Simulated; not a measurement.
# Ba2Hg4O8, r2SCAN: a self-consistent calculation at fixed positions

Program: an electronic-structure code (development build), plane waves with its own PAW datasets. The cell is a known structure type with other elements put in, then strained and with its atoms displaced. It was generated, and needn't be a real material.

## Input

Lengths are in Å, energies in eV and positions fractional. Keys for the starting density, mixing and convergence are left out.

```yaml
crystal:
  lattice:
    - [0.102034, 6.728708, 0.179448]
    - [6.477835, 0.102034, 0.059581]
    - [3.242439, 3.272322, -5.051609]
  atoms:
    - { symbol: Ba, position: [0.397907, 0.112476, 0.756779] }
    - { symbol: Ba, position: [0.616091, 0.843498, 0.249592] }
    - { symbol: Hg, position: [0.485486, 0.506364, 0.02794] }
    - { symbol: Hg, position: [0.023092, 0.511478, 0.497825] }
    - { symbol: Hg, position: [0.025143, 0.525928, 0.026069] }
    - { symbol: Hg, position: [0.983998, 0.992954, 0.473967] }
    - { symbol: O, position: [0.359759, 0.503979, 0.332942] }
    - { symbol: O, position: [0.959867, 0.288377, 0.874209] }
    - { symbol: O, position: [0.802925, 0.203896, 0.30254] }
    - { symbol: O, position: [0.663648, 0.858681, 0.839601] }
    - { symbol: O, position: [0.666396, 0.500426, 0.671127] }
    - { symbol: O, position: [0.994779, 0.697897, 0.189799] }
    - { symbol: O, position: [0.227386, 0.799005, 0.643714] }
    - { symbol: O, position: [0.354603, 0.167792, 0.121853] }
kpoints:
  mp_grid: { grid: [3, 3, 4], shift: [0.0, 0.5, 0.5] }
magnetization:
  spin_polarized: false
scf:
  occupations: { method: fermi_dirac, width: 0.0488 }
  lower_state_search: "off"
hamiltonian:
  pseudopotentials: { kind: paw }
  xc: r2scan
basis:
  ecutwfc: 500
```

## Result

- Free energy: -71778.3283 eV per cell, -5127.0234 eV per atom (its zero depends on the PAW datasets)
- Energy extrapolated to zero smearing: -71778.2958 eV per cell
- Valence electrons: 148
- k-points at the start of the run: 18
- Spin: not polarised

Electrons near each atom are the smooth valence density's integral over a sphere (radii in Å: Ba 1.40, Hg 1.40, O 0.95). The spheres may overlap, only waves up to 11 Å⁻¹ are summed, and the values aren't ionic charges.

| Atom | Electrons |
|---|---|
| Ba 1 | 7.40 |
| Ba 2 | 7.43 |
| Hg 3 | 19.11 |
| Hg 4 | 18.98 |
| Hg 5 | 19.09 |
| Hg 6 | 18.60 |
| O 7 | 5.81 |
| O 8 | 5.50 |
| O 9 | 5.64 |
| O 10 | 5.67 |
| O 11 | 5.56 |
| O 12 | 5.80 |
| O 13 | 5.57 |
| O 14 | 5.59 |

Long-wave Fourier components of the smooth valence density, as its integral over the cell times exp(-iG·r), in electrons:

| h k l | d, Å | Re | Im |
|---|---|---|---|
| 1 0 0 | 5.776 | 23.9 | -2.30 |
| 0 1 0 | 5.529 | -29.1 | 6.12 |
| 1 0 1 | 5.498 | -28.2 | -6.57 |
| 0 1 1 | 5.444 | -23.1 | 2.48 |
| 0 0 1 | 5.165 | 2.24 | -9.65 |
| 1 1 1 | 4.734 | 0.90 | -3.54 |
| 1 -1 0 | 4.593 | -3.97 | 4.23 |
| 1 1 0 | 3.581 | -4.07 | 8.87 |
| 1 -1 -1 | 3.475 | -4.76 | 5.02 |
| 1 1 2 | 3.405 | 5.37 | 11.5 |
| 1 -1 1 | 3.391 | 7.18 | -3.30 |
| 2 0 1 | 3.359 | 17.1 | -8.00 |
| 0 2 1 | 3.237 | -17.1 | -7.67 |
| 1 0 -1 | 3.134 | -21.3 | 2.88 |

This state isn't known to be the ground state.
